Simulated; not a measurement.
# As2YbRe2, r2SCAN: a self-consistent calculation at fixed positions

Program: an electronic-structure code (development build), plane waves with its own PAW datasets. The cell is a known structure type with other elements put in, then strained and with its atoms displaced. It was generated, and needn't be a real material.

## Input

Lengths are in Å, energies in eV and positions fractional. Keys for the starting density, mixing and convergence are left out.

```yaml
crystal:
  lattice:
    - [4.414434, -0.050251, 0.062585]
    - [-2.250736, 3.858616, -0.023406]
    - [0.101482, 0.014767, 7.141473]
  atoms:
    - { symbol: As, position: [0.675664, 0.326114, 0.200446] }
    - { symbol: As, position: [0.347578, 0.652059, 0.765373] }
    - { symbol: Yb, position: [0.983518, 0.014044, 0.984476] }
    - { symbol: Re, position: [0.749819, 0.338257, 0.618165] }
    - { symbol: Re, position: [0.320782, 0.665383, 0.344876] }
kpoints:
  mp_grid: { grid: [5, 5, 3], shift: [0.5, 0.0, 0.5] }
magnetization:
  spin_polarized: false
scf:
  occupations: { method: fermi_dirac, width: 0.0552 }
  lower_state_search: standard
hamiltonian:
  pseudopotentials: { kind: paw }
  xc: r2scan
basis:
  ecutwfc: 500
```

## Result

- Free energy: -45293.6615 eV per cell, -9058.7323 eV per atom (its zero depends on the PAW datasets)
- Energy extrapolated to zero smearing: -45293.6221 eV per cell
- Valence electrons: 84
- k-points at the start of the run: 38
- Spin: not polarised

Electrons near each atom are the smooth valence density's integral over a sphere (radii in Å: As 1.40, Yb 1.40, Re 1.40). The spheres may overlap, only waves up to 11 Å⁻¹ are summed, and the values aren't ionic charges.

| Atom | Electrons |
|---|---|
| As 1 | 14.09 |
| As 2 | 14.11 |
| Yb 3 | 22.00 |
| Re 4 | 13.21 |
| Re 5 | 13.18 |

Long-wave Fourier components of the smooth valence density, as its integral over the cell times exp(-iG·r), in electrons:

| h k l | d, Å | Re | Im |
|---|---|---|---|
| 0 0 1 | 7.139 | 10.2 | 0.73 |
| 1 -1 0 | 3.862 | -6.82 | 8.22 |
| 0 1 0 | 3.833 | -3.99 | -2.35 |
| 1 0 0 | 3.787 | 2.38 | 3.77 |
| 0 0 2 | 3.570 | -5.04 | -1.52 |
| 1 -1 1 | 3.430 | 14.3 | 4.04 |
| 0 1 1 | 3.383 | 15.5 | -1.53 |
| 1 0 1 | 3.383 | 22.0 | 5.25 |
| 0 1 -1 | 3.370 | 27.2 | -3.12 |
| 1 -1 -1 | 3.365 | 32.6 | -2.10 |
| 1 0 -1 | 3.309 | 12.5 | -1.55 |
| 1 -1 2 | 2.651 | 7.34 | 5.69 |
| 1 0 2 | 2.633 | 43.0 | 6.65 |
| 0 1 2 | 2.618 | 7.00 | -0.02 |

This state isn't known to be the ground state.
